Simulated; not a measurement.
# ScInAg2, r2SCAN0: a self-consistent calculation at fixed positions

Program: an electronic-structure code (development build), plane waves with its own PAW datasets. The cell matches entry 1509650 of the Crystallography Open Database, at 1.000 times its volume per atom.

## Input

Lengths are in Å, energies in eV and positions fractional. Keys for the starting density, mixing and convergence are left out.

```yaml
crystal:
  lattice:
    - [0.0, 3.359913, 3.359913]
    - [3.359913, 0.0, 3.359913]
    - [3.359913, 3.359913, 0.0]
  atoms:
    - { symbol: Sc, position: [0.5, 0.5, 0.5] }
    - { symbol: In, position: [0.0, 0.0, 0.0] }
    - { symbol: Ag, position: [0.25, 0.25, 0.25] }
    - { symbol: Ag, position: [0.75, 0.75, 0.75] }
kpoints:
  mp_grid: { grid: [3, 3, 3], shift: [0, 0, 0] }
magnetization:
  spin_polarized: false
scf:
  occupations: { method: fermi_dirac }
hamiltonian:
  pseudopotentials: { kind: paw }
  xc: r2scan0
basis:
  ecutwfc: 500
```

## Result

The hybrid ran on the mesh above. Its free energy and density were then corrected to a 5×5×5 mesh, by adding the change that an r2SCAN run showed between the two meshes.

- Free energy: -22959.5526 eV per cell, -5739.8881 eV per atom (its zero depends on the PAW datasets)
- Valence electrons: 62
- k-points at the start of the run: 4
- Spin: not polarised

Electrons near each atom are the smooth valence density's integral over a sphere (radii in Å: Sc 1.40, In 1.40, Ag 1.40). The spheres may overlap, only waves up to 11 Å⁻¹ are summed, and the values aren't ionic charges.

| Atom | Electrons |
|---|---|
| Sc 1 | 9.38 |
| In 2 | 11.56 |
| Ag 3 | 18.23 |
| Ag 4 | 18.23 |

Long-wave Fourier components of the smooth valence density, as its integral over the cell times exp(-iG·r), in electrons:

| h k l | d, Å | Re | Im |
|---|---|---|---|
| 0 1 0 | 3.880 | 1.68 | 0.00 |
| 1 0 0 | 3.880 | 1.68 | 0.00 |
| 1 1 1 | 3.880 | 1.68 | 0.00 |
| 0 0 1 | 3.880 | 1.68 | 0.00 |
| 0 1 1 | 3.360 | -12.2 | 0.00 |
| 1 0 1 | 3.360 | -12.2 | 0.00 |
| 1 1 0 | 3.360 | -12.2 | 0.00 |
| 1 -1 0 | 2.376 | 31.4 | 0.00 |
| 0 1 -1 | 2.376 | 31.4 | 0.00 |
| 1 0 -1 | 2.376 | 31.4 | 0.00 |
| 1 1 2 | 2.376 | 31.4 | 0.00 |
| 1 2 1 | 2.376 | 31.4 | 0.00 |
| 2 1 1 | 2.376 | 31.4 | 0.00 |
| 0 2 1 | 2.026 | 0.70 | 0.00 |

This state isn't known to be the ground state.
